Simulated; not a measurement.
# CrC2H6, PBE: a self-consistent calculation at fixed positions

Program: an electronic-structure code (development build), plane waves with its own PAW datasets. The system is an isolated atom, molecule or cluster in a periodic box.

## Input

Lengths are in Å, energies in eV and positions fractional. Keys for the starting density, mixing and convergence are left out.

```yaml
crystal:
  lattice:
    - [12.486171, 0.0, 0.0]
    - [0.0, 13.145046, 0.0]
    - [0.0, 0.0, 12.362661]
  atoms:
    - { symbol: Cr, position: [0.54358869, 0.51561748, 0.430113016], spin: 3 }
    - { symbol: C, position: [0.418395751, 0.418024806, 0.425612874] }
    - { symbol: H, position: [0.38515577, 0.413441497, 0.506599699] }
    - { symbol: H, position: [0.36218416, 0.442519364, 0.365802603] }
    - { symbol: H, position: [0.449686103, 0.34403025, 0.40005498] }
    - { symbol: C, position: [0.560631085, 0.57407029, 0.582034454] }
    - { symbol: H, position: [0.497502314, 0.542052895, 0.634197397] }
    - { symbol: H, position: [0.63781584, 0.555225602, 0.612870272] }
    - { symbol: H, position: [0.553208974, 0.65596975, 0.580555352] }
kpoints:
  mp_grid: { grid: [1, 1, 1], shift: [0.0, 0.0, 0.0] }
magnetization:
  spin_polarized: true
scf:
  occupations: { method: gaussian, width: 0.0132 }
hamiltonian:
  pseudopotentials: { kind: paw }
  xc: pbe
basis:
  ecutwfc: 420
```

## Result

- Free energy: -3972.6784 eV per cell, -441.4087 eV per atom (its zero depends on the PAW datasets)
- Energy extrapolated to zero smearing: -3972.6784 eV per cell
- Valence electrons: 28
- k-points at the start of the run: 1
- Spin: collinear
- Total spin moment of the cell: about 4.0 μB

Electrons near each atom are the smooth valence density's integral over a sphere (radii in Å: Cr 1.40, C 1.06, H 0.66). The spheres may overlap, only waves up to 11 Å⁻¹ are summed, and the values aren't ionic charges. The spin moments are the program's own, from other spheres that don't overlap.

| Atom | Electrons | Spin moment, μB |
|---|---|---|
| Cr 1 | 13.20 | 2.97 |
| C 2 | 4.46 | -0.03 |
| H 3 | 0.87 | 0.00 |
| H 4 | 0.89 | 0.00 |
| H 5 | 0.86 | 0.01 |
| C 6 | 4.45 | -0.03 |
| H 7 | 0.85 | 0.00 |
| H 8 | 0.90 | 0.00 |
| H 9 | 0.88 | 0.00 |

Long-wave Fourier components of the smooth valence density, as its integral over the cell times exp(-iG·r), in electrons:

| h k l | d, Å | Re | Im |
|---|---|---|---|
| 0 1 0 | 13.145 | -25.1 | 0.88 |
| 1 0 0 | 12.486 | -24.9 | 2.49 |
| 0 0 1 | 12.363 | -23.8 | -4.93 |
| 1 1 0 | 9.053 | 19.2 | -3.67 |
| 1 -1 0 | 9.053 | 25.7 | -1.54 |
| 0 1 1 | 9.006 | 18.8 | 4.04 |
| 0 1 -1 | 9.006 | 24.1 | -5.44 |
| 1 0 1 | 8.785 | 19.9 | 2.28 |
| 1 0 -1 | 8.785 | 22.7 | -6.67 |
| 1 1 1 | 7.304 | -13.2 | -0.88 |
| 1 1 -1 | 7.304 | -19.7 | 7.21 |
| 1 -1 1 | 7.304 | -23.2 | -3.18 |
| 1 -1 -1 | 7.304 | -20.6 | 6.03 |
| 0 2 0 | 6.572 | 18.3 | -1.88 |

This state isn't known to be the ground state.
